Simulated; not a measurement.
# AuLaPd3, LDA +U with spin-orbit coupling: a self-consistent calculation at fixed positions

Program: an electronic-structure code (development build), plane waves with its own PAW datasets. The cell is a known structure type with other elements put in, at an estimated volume. It was generated, and needn't be a real material.

## Input

Lengths are in Å, energies in eV and positions fractional. Keys for the starting density, mixing and convergence are left out.

```yaml
crystal:
  lattice:
    - [4.387645, 0.0, 0.0]
    - [0.0, 4.387645, 0.0]
    - [0.0, 0.0, 4.387645]
  atoms:
    - { symbol: Au, position: [0.5, 0.5, 0.5] }
    - { symbol: La, position: [0.0, 0.0, 0.0] }
    - { symbol: Pd, position: [0.0, 0.5, 0.5], spin: 1, spin_axis: [0.0, 0.0, 1.0] }
    - { symbol: Pd, position: [0.5, 0.0, 0.5], spin: 1, spin_axis: [0.0, 0.0, 1.0] }
    - { symbol: Pd, position: [0.5, 0.5, 0.0], spin: 1, spin_axis: [0.0, 0.0, 1.0] }
kpoints:
  mp_grid: { grid: [4, 4, 4], shift: [0.5, 0.5, 0.5] }
magnetization:
  noncollinear: true
  spin_orbit: true
scf:
  occupations: { method: cold, width: 0.1705 }
hamiltonian:
  pseudopotentials: { kind: paw_fr }
  xc: lda
  hubbard:
    projectors: all-electron-ortho-atomic
    sites: [{ species: Pd, l: d, u_eff: 3.16 }]
basis:
  ecutwfc: 420
```

## Result

- Free energy: -39514.0180 eV per cell, -7902.8036 eV per atom (its zero depends on the PAW datasets)
- Energy extrapolated to zero smearing: -39514.0084 eV per cell
- Valence electrons: 84
- k-points at the start of the run: 6
- Spin: spinor wavefunctions, with every site's spin moment under 0.01 μB

Electrons near each atom are the smooth valence density's integral over a sphere (radii in Å: Au 1.40, La 1.40, Pd 1.40). The spheres may overlap, only waves up to 11 Å⁻¹ are summed, and the values aren't ionic charges.

| Atom | Electrons |
|---|---|
| Au 1 | 19.77 |
| La 2 | 8.17 |
| Pd 3 | 18.14 |
| Pd 4 | 18.14 |
| Pd 5 | 18.14 |

Eigenvalues of the Hubbard occupation matrices (spin and orbital together):

- Pd 3 4d: 0.92 0.92 0.95 0.95 0.95 0.95 0.96 0.96 0.96 0.96
- Pd 4 4d: 0.92 0.92 0.95 0.95 0.95 0.95 0.96 0.96 0.96 0.96
- Pd 5 4d: 0.92 0.92 0.95 0.95 0.95 0.95 0.96 0.96 0.96 0.96

Long-wave Fourier components of the smooth valence density, as its integral over the cell times exp(-iG·r), in electrons:

| h k l | d, Å | Re | Im |
|---|---|---|---|
| 0 0 1 | 4.388 | -23.0 | 0.00 |
| 0 1 0 | 4.388 | -23.0 | 0.00 |
| 1 0 0 | 4.388 | -23.0 | 0.00 |
| 0 1 1 | 3.103 | 4.17 | 0.00 |
| 0 1 -1 | 3.103 | 4.17 | 0.00 |
| 1 0 1 | 3.103 | 4.17 | 0.00 |
| 1 0 -1 | 3.103 | 4.17 | 0.00 |
| 1 1 0 | 3.103 | 4.17 | 0.00 |
| 1 -1 0 | 3.103 | 4.17 | 0.00 |
| 1 1 1 | 2.533 | 23.1 | 0.00 |
| 1 1 -1 | 2.533 | 23.1 | 0.00 |
| 1 -1 1 | 2.533 | 23.1 | 0.00 |
| 1 -1 -1 | 2.533 | 23.1 | 0.00 |
| 0 0 2 | 2.194 | 35.5 | 0.00 |

This state isn't known to be the ground state.
